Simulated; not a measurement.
# Cu2S4Na2, r2SCAN +U: a self-consistent calculation at fixed positions

Program: an electronic-structure code (development build), plane waves with its own PAW datasets. The cell is a known structure type with other elements put in, at an estimated volume. It was generated, and needn't be a real material.

## Input

Lengths are in Å, energies in eV and positions fractional. Keys for the starting density, mixing and convergence are left out.

```yaml
crystal:
  lattice:
    - [0.0, 5.77798399, 0.0]
    - [-1.66796085, 0.96300133, 6.98556497]
    - [1.66796085, 0.96300133, 6.98556497]
  atoms:
    - { symbol: Cu, position: [0.0, 0.0, 0.0] }
    - { symbol: Cu, position: [0.5, 0.5, 0.5] }
    - { symbol: S, position: [0.195, 0.415, 0.415] }
    - { symbol: S, position: [0.695, 0.915, 0.915] }
    - { symbol: Na, position: [0.085, 0.745, 0.745] }
    - { symbol: Na, position: [0.585, 0.245, 0.245] }
    - { symbol: S, position: [0.3, 0.1, 0.1] }
    - { symbol: S, position: [0.8, 0.6, 0.6] }
kpoints:
  mp_grid: { grid: [3, 6, 6], shift: [0.0, 0.5, 0.5] }
magnetization:
  spin_polarized: true
scf:
  occupations: { method: fermi_dirac, width: 0.0329 }
hamiltonian:
  pseudopotentials: { kind: paw }
  xc: r2scan
  hubbard:
    projectors: all-electron-ortho-atomic
    sites: [{ species: Cu, l: d, u: 3.2, j: 0.55 }]
basis:
  ecutwfc: 500
```

## Result

- Free energy: -19864.7945 eV per cell, -2483.0993 eV per atom (its zero depends on the PAW datasets)
- Energy extrapolated to zero smearing: -19864.7852 eV per cell
- Valence electrons: 80
- k-points at the start of the run: 33
- Spin: collinear
- Total spin moment of the cell: about 1.5 μB

Electrons near each atom are the smooth valence density's integral over a sphere (radii in Å: Cu 1.40, S 1.32, Na 1.40). The spheres may overlap, only waves up to 11 Å⁻¹ are summed, and the values aren't ionic charges. The spin moments are the program's own, from other spheres that don't overlap.

| Atom | Electrons | Spin moment, μB |
|---|---|---|
| Cu 1 | 19.04 | 0.26 |
| Cu 2 | 19.04 | 0.26 |
| S 3 | 5.40 | 0.16 |
| S 4 | 5.40 | 0.16 |
| Na 5 | 8.30 | 0.01 |
| Na 6 | 8.30 | 0.01 |
| S 7 | 5.35 | 0.17 |
| S 8 | 5.35 | 0.17 |

Long-wave Fourier components of the smooth valence density, as its integral over the cell times exp(-iG·r), in electrons:

| h k l | d, Å | Re | Im |
|---|---|---|---|
| 0 1 1 | 6.986 | 27.5 | -1.85 |
| 0 2 2 | 3.493 | 35.8 | 3.49 |
| 1 0 1 | 2.862 | 27.0 | 11.7 |
| 1 1 0 | 2.862 | 27.0 | 11.7 |
| 2 0 0 | 2.862 | 27.0 | -11.7 |
| 1 0 -1 | 2.785 | 23.5 | -10.8 |
| 1 -1 0 | 2.785 | 23.5 | -10.8 |
| 2 1 1 | 2.785 | 23.5 | 10.8 |
| 1 1 2 | 2.530 | 15.1 | -10.4 |
| 1 2 1 | 2.530 | 15.1 | -10.4 |
| 2 -1 -1 | 2.530 | 15.1 | 10.4 |
| 2 2 2 | 2.379 | 38.6 | -10.6 |
| 1 -2 -1 | 2.379 | 38.6 | 10.6 |
| 1 -1 -2 | 2.379 | 38.6 | 10.6 |

This state isn't known to be the ground state.
